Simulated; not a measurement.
# Ba2Zn2S2O2, HSE06: a self-consistent calculation at fixed positions

Program: an electronic-structure code (development build), plane waves with its own PAW datasets. The cell is strained, with displaced atoms. It was generated, and needn't be a real material. It carries a charge of +2 e.

## Input

Lengths are in Å, energies in eV and positions fractional. Keys for the starting density, mixing and convergence are left out.

```yaml
crystal:
  lattice:
    - [3.928355, -0.088595, -0.011263]
    - [2.107897, -6.663452, -0.058717]
    - [0.017391, -0.050529, -6.019713]
  atoms:
    - { symbol: Ba, position: [0.390525, 0.215832, 0.751854] }
    - { symbol: Ba, position: [0.621318, 0.783713, 0.251612] }
    - { symbol: Zn, position: [0.090898, 0.808851, 0.747979] }
    - { symbol: Zn, position: [0.909791, 0.190041, 0.252425] }
    - { symbol: S, position: [0.69757, 0.609924, 0.748345] }
    - { symbol: S, position: [0.306935, 0.385105, 0.258807] }
    - { symbol: O, position: [0.993989, 0.999026, 0.005142] }
    - { symbol: O, position: [0.002538, 0.996874, 0.498661] }
kpoints:
  mp_grid: { grid: [3, 2, 2], shift: [0, 0, 0] }
magnetization:
  spin_polarized: false
scf:
  occupations: { method: gaussian, width: 0.0131 }
hamiltonian:
  pseudopotentials: { kind: paw }
  xc: hse06
total_charge: 2
basis:
  ecutwfc: 420
```

## Result

The hybrid ran on the mesh above. Its free energy and density were then corrected to a 5×3×3 mesh, by adding the change that a PBE run showed between the two meshes.

- Free energy: -21509.4735 eV per cell, -2688.6842 eV per atom (its zero depends on the PAW datasets)
- Valence electrons: 66
- k-points at the start of the run: 8
- Spin: not polarised

Electrons near each atom are the smooth valence density's integral over a sphere (radii in Å: Ba 1.40, Zn 1.40, S 1.32, O 0.95). The spheres may overlap, only waves up to 11 Å⁻¹ are summed, and the values aren't ionic charges.

| Atom | Electrons |
|---|---|
| Ba 1 | 7.28 |
| Ba 2 | 7.28 |
| Zn 3 | 11.51 |
| Zn 4 | 11.56 |
| S 5 | 5.13 |
| S 6 | 5.13 |
| O 7 | 5.58 |
| O 8 | 5.60 |

Long-wave Fourier components of the smooth valence density, as the integral over the cell of the density times exp(-iG·r), in electrons:

| h k l | d, Å | Re | Im |
|---|---|---|---|
| 0 1 0 | 6.614 | 15.0 | 0.07 |
| 0 0 1 | 6.019 | -0.60 | -0.23 |
| 0 1 1 | 4.488 | -12.3 | -0.41 |
| 0 1 -1 | 4.416 | 12.5 | 0.31 |
| 1 1 0 | 3.809 | 14.8 | 0.55 |
| 1 0 0 | 3.719 | 16.2 | 0.38 |
| 0 2 0 | 3.307 | -9.77 | 0.17 |
| 1 1 1 | 3.233 | -9.55 | 0.10 |
| 1 1 -1 | 3.205 | 9.24 | 0.17 |
| 1 0 1 | 3.164 | 8.84 | -0.01 |
| 1 0 -1 | 3.163 | -9.14 | 0.62 |
| 0 0 2 | 3.010 | -19.8 | 0.21 |
| 1 2 0 | 2.998 | 12.1 | 0.29 |
| 0 2 1 | 2.918 | -3.42 | -0.34 |

This state isn't known to be the ground state.
